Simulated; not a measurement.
# Pb4O4H2I2, a composed functional: a self-consistent calculation at fixed positions

Program: an electronic-structure code (development build), plane waves with its own PAW datasets. The cell is strained, with displaced atoms. It was generated, and needn't be a real material.

## Input

Lengths are in Å, energies in eV and positions fractional. Keys for the starting density, mixing and convergence are left out.

```yaml
crystal:
  lattice:
    - [0.01956, 4.019028, 0.005805]
    - [6.720563, -1.976788, 0.015632]
    - [3.292386, 0.00342, -8.832009]
  atoms:
    - { symbol: Pb, position: [0.657489, 0.302766, 0.460596] }
    - { symbol: Pb, position: [0.337445, 0.699063, 0.539172] }
    - { symbol: Pb, position: [0.651477, 0.330649, 0.857382] }
    - { symbol: Pb, position: [0.330599, 0.675883, 0.13906] }
    - { symbol: O, position: [0.740883, 0.491745, 0.617326] }
    - { symbol: O, position: [0.240711, 0.507689, 0.377911] }
    - { symbol: O, position: [0.736461, 0.466573, 0.177581] }
    - { symbol: O, position: [0.259725, 0.520625, 0.826155] }
    - { symbol: H, position: [0.686207, 0.383674, 0.116301] }
    - { symbol: H, position: [0.308347, 0.617839, 0.889811] }
    - { symbol: I, position: [0.494579, 0.985255, 0.770331] }
    - { symbol: I, position: [0.509353, 0.015968, 0.235757] }
kpoints:
  mp_grid: { grid: [5, 3, 2], shift: [0.0, 0.5, 0.0] }
magnetization:
  spin_polarized: false
scf:
  occupations: { method: fermi_dirac }
  lower_state_search: "off"
hamiltonian:
  pseudopotentials: { kind: paw }
  xc: { exchange: pbe, correlation: lyp }
basis:
  ecutwfc: 420
```

## Result

- Free energy: -64883.1995 eV per cell, -5406.9333 eV per atom (its zero depends on the PAW datasets)
- Energy extrapolated to zero smearing: -64883.1989 eV per cell
- Valence electrons: 116
- k-points at the start of the run: 16
- Spin: not polarised

Electrons near each atom are the smooth valence density's integral over a sphere (radii in Å: Pb 1.40, O 0.95, H 0.66, I 1.40). The spheres may overlap, only waves up to 11 Å⁻¹ are summed, and the values aren't ionic charges.

| Atom | Electrons |
|---|---|
| Pb 1 | 12.00 |
| Pb 2 | 11.99 |
| Pb 3 | 12.15 |
| Pb 4 | 12.11 |
| O 5 | 5.69 |
| O 6 | 5.68 |
| O 7 | 5.88 |
| O 8 | 5.80 |
| H 9 | 1.17 |
| H 10 | 0.93 |
| I 11 | 15.29 |
| I 12 | 15.28 |

Long-wave Fourier components of the smooth valence density, as its integral over the cell times exp(-iG·r), in electrons:

| h k l | d, Å | Re | Im |
|---|---|---|---|
| 0 0 1 | 8.841 | -7.03 | -0.12 |
| 0 1 0 | 6.313 | -12.7 | -0.33 |
| 0 1 1 | 6.267 | 11.5 | -0.11 |
| 0 1 -1 | 4.458 | 0.69 | 0.35 |
| 0 0 2 | 4.420 | -17.2 | 1.09 |
| 0 1 2 | 4.410 | -0.84 | 1.20 |
| 1 0 0 | 3.841 | -45.4 | -0.43 |
| 1 -1 0 | 3.818 | -47.0 | -0.76 |
| 1 0 1 | 3.663 | -4.05 | -1.40 |
| 1 -1 -1 | 3.651 | -2.29 | -1.23 |
| 1 0 -1 | 3.397 | 3.80 | 0.35 |
| 1 -1 1 | 3.376 | 6.33 | 1.61 |
| 0 2 1 | 3.365 | -2.91 | 0.69 |
| 0 2 0 | 3.156 | 17.5 | 1.10 |

This state isn't known to be the ground state.
